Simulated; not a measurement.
# Tm2Co2H8, r2SCAN: a self-consistent calculation at fixed positions

Program: an electronic-structure code (development build), plane waves with its own PAW datasets. The cell is a known structure type with other elements put in, then strained and with its atoms displaced. It was generated, and needn't be a real material.

## Input

Lengths are in Å, energies in eV and positions fractional. Keys for the starting density, mixing and convergence are left out.

```yaml
crystal:
  lattice:
    - [5.486126, 0.096799, -0.046109]
    - [0.08286, 4.585971, 0.025344]
    - [-2.327331, -0.012769, 4.967848]
  atoms:
    - { symbol: Tm, position: [0.49422, 0.503734, 0.996169] }
    - { symbol: Tm, position: [0.501509, 0.997058, 0.491769] }
    - { symbol: Co, position: [0.000328, 0.00798, 0.002473] }
    - { symbol: Co, position: [0.995647, 0.495161, 0.497914] }
    - { symbol: H, position: [0.848823, 0.796003, 0.669322] }
    - { symbol: H, position: [0.143904, 0.291933, 0.827939] }
    - { symbol: H, position: [0.14875, 0.197698, 0.335764] }
    - { symbol: H, position: [0.854841, 0.709212, 0.1691] }
    - { symbol: H, position: [0.322659, 0.686181, 0.62769] }
    - { symbol: H, position: [0.679298, 0.188718, 0.882433] }
    - { symbol: H, position: [0.674911, 0.314531, 0.378654] }
    - { symbol: H, position: [0.321003, 0.802645, 0.12302] }
kpoints:
  mp_grid: { grid: [4, 4, 4], shift: [0.5, 0.0, 0.5] }
magnetization:
  spin_polarized: false
scf:
  occupations: { method: fermi_dirac }
  lower_state_search: standard
hamiltonian:
  pseudopotentials: { kind: paw }
  xc: r2scan
basis:
  ecutwfc: 500
```

## Result

- Free energy: -36233.7849 eV per cell, -3019.4821 eV per atom (its zero depends on the PAW datasets)
- Energy extrapolated to zero smearing: -36233.4279 eV per cell
- Valence electrons: 88
- k-points at the start of the run: 32
- Spin: not polarised

Electrons near each atom are the smooth valence density's integral over a sphere (radii in Å: Tm 1.40, Co 1.39, H 0.66). The spheres may overlap, only waves up to 11 Å⁻¹ are summed, and the values aren't ionic charges.

| Atom | Electrons |
|---|---|
| Tm 1 | 21.02 |
| Tm 2 | 21.01 |
| Co 3 | 16.38 |
| Co 4 | 16.36 |
| H 5 | 0.68 |
| H 6 | 0.67 |
| H 7 | 0.69 |
| H 8 | 0.65 |
| H 9 | 0.72 |
| H 10 | 0.73 |
| H 11 | 0.73 |
| H 12 | 0.75 |

Long-wave Fourier components of the smooth valence density, as its integral over the cell times exp(-iG·r), in electrons:

| h k l | d, Å | Re | Im |
|---|---|---|---|
| 0 0 1 | 4.948 | 0.01 | -0.94 |
| 1 0 0 | 4.946 | -8.07 | -0.14 |
| 1 0 -1 | 4.641 | -0.03 | -1.40 |
| 0 1 0 | 4.584 | 0.00 | -0.35 |
| 1 1 0 | 3.426 | 0.41 | -1.41 |
| 0 1 1 | 3.382 | -6.63 | -1.46 |
| 0 1 -1 | 3.343 | -6.61 | 1.17 |
| 1 -1 0 | 3.301 | -0.27 | 2.16 |
| 1 1 -1 | 3.301 | 60.2 | -0.68 |
| 1 -1 -1 | 3.223 | 59.5 | -0.05 |
| 1 0 1 | 2.923 | 0.02 | -0.96 |
| 1 0 -2 | 2.735 | -6.12 | 2.30 |
| 2 0 -1 | 2.734 | 0.05 | 1.49 |
| 1 1 1 | 2.497 | 49.0 | 1.40 |

This state isn't known to be the ground state.
